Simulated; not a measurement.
# NC3OF4, r2SCAN: a self-consistent calculation at fixed positions

Program: an electronic-structure code (development build), plane waves with its own PAW datasets. The system is an isolated atom, molecule or cluster in a periodic box.

## Input

Lengths are in Å, energies in eV and positions fractional. Keys for the starting density, mixing and convergence are left out.

```yaml
crystal:
  lattice:
    - [11.219291, 0.0, 0.0]
    - [0.0, 12.026202, 0.0]
    - [0.0, 0.0, 13.830116]
  atoms:
    - { symbol: "N", position: [0.514537579, 0.618127782, 0.503729726], spin: 0.0 }
    - { symbol: C, position: [0.530909905, 0.549832371, 0.435517635], spin: 0.0 }
    - { symbol: O, position: [0.540686525, 0.432644888, 0.469408776], spin: 0.0 }
    - { symbol: C, position: [0.505615931, 0.566254038, 0.601882537], spin: 0.0 }
    - { symbol: C, position: [0.527403544, 0.444970496, 0.572909613], spin: 1.0 }
    - { symbol: F, position: [0.547831976, 0.578810225, 0.346053281], spin: 0.0 }
    - { symbol: F, position: [0.595824714, 0.602819389, 0.653946719], spin: 0.0 }
    - { symbol: F, position: [0.404175286, 0.583758146, 0.639389467], spin: 0.0 }
    - { symbol: F, position: [0.437775695, 0.381872218, 0.600444043], spin: 0.0 }
kpoints:
  mp_grid: { grid: [1, 1, 1], shift: [0.0, 0.0, 0.0] }
magnetization:
  spin_polarized: true
scf:
  occupations: { method: fermi_dirac }
hamiltonian:
  pseudopotentials: { kind: paw }
  xc: r2scan
basis:
  ecutwfc: 500
```

## Result

- Free energy: -4940.1957 eV per cell, -548.9106 eV per atom (its zero depends on the PAW datasets)
- Energy extrapolated to zero smearing: -4940.1957 eV per cell
- Valence electrons: 51
- k-points at the start of the run: 1
- Spin: collinear
- Total spin moment of the cell: about 1.0 μB

Electrons near each atom are the smooth valence density's integral over a sphere (radii in Å: N 1.02, C 1.06, O 0.95, F 0.96). The spheres may overlap, only waves up to 11 Å⁻¹ are summed, and the values aren't ionic charges. The spin moments are the program's own, from other spheres that don't overlap.

| Atom | Electrons | Spin moment, μB |
|---|---|---|
| N 1 | 5.48 | 0.01 |
| C 2 | 5.34 | 0.01 |
| O 3 | 5.85 | 0.04 |
| C 4 | 5.83 | 0.01 |
| C 5 | 4.85 | 0.27 |
| F 6 | 6.87 | 0.01 |
| F 7 | 6.91 | 0.00 |
| F 8 | 6.96 | 0.01 |
| F 9 | 6.89 | 0.08 |

Long-wave Fourier components of the smooth valence density, as its integral over the cell times exp(-iG·r), in electrons:

| h k l | d, Å | Re | Im |
|---|---|---|---|
| 0 0 1 | 13.830 | -38.7 | 10.9 |
| 0 1 0 | 12.026 | -42.1 | 8.55 |
| 1 0 0 | 11.219 | -45.9 | 2.85 |
| 0 1 1 | 9.075 | 30.8 | -13.0 |
| 0 1 -1 | 9.075 | 33.0 | 3.61 |
| 1 0 1 | 8.713 | 38.3 | -10.6 |
| 1 0 -1 | 8.713 | 32.0 | 6.72 |
| 1 1 0 | 8.204 | 35.1 | -9.88 |
| 1 -1 0 | 8.204 | 40.8 | 4.65 |
| 1 1 1 | 7.056 | -29.7 | 11.7 |
| 1 1 -1 | 7.056 | -24.9 | 0.02 |
| 1 -1 1 | 7.056 | -33.9 | 5.05 |
| 1 -1 -1 | 7.056 | -27.8 | -9.33 |
| 0 0 2 | 6.915 | 11.5 | -14.6 |

This state isn't known to be the ground state.
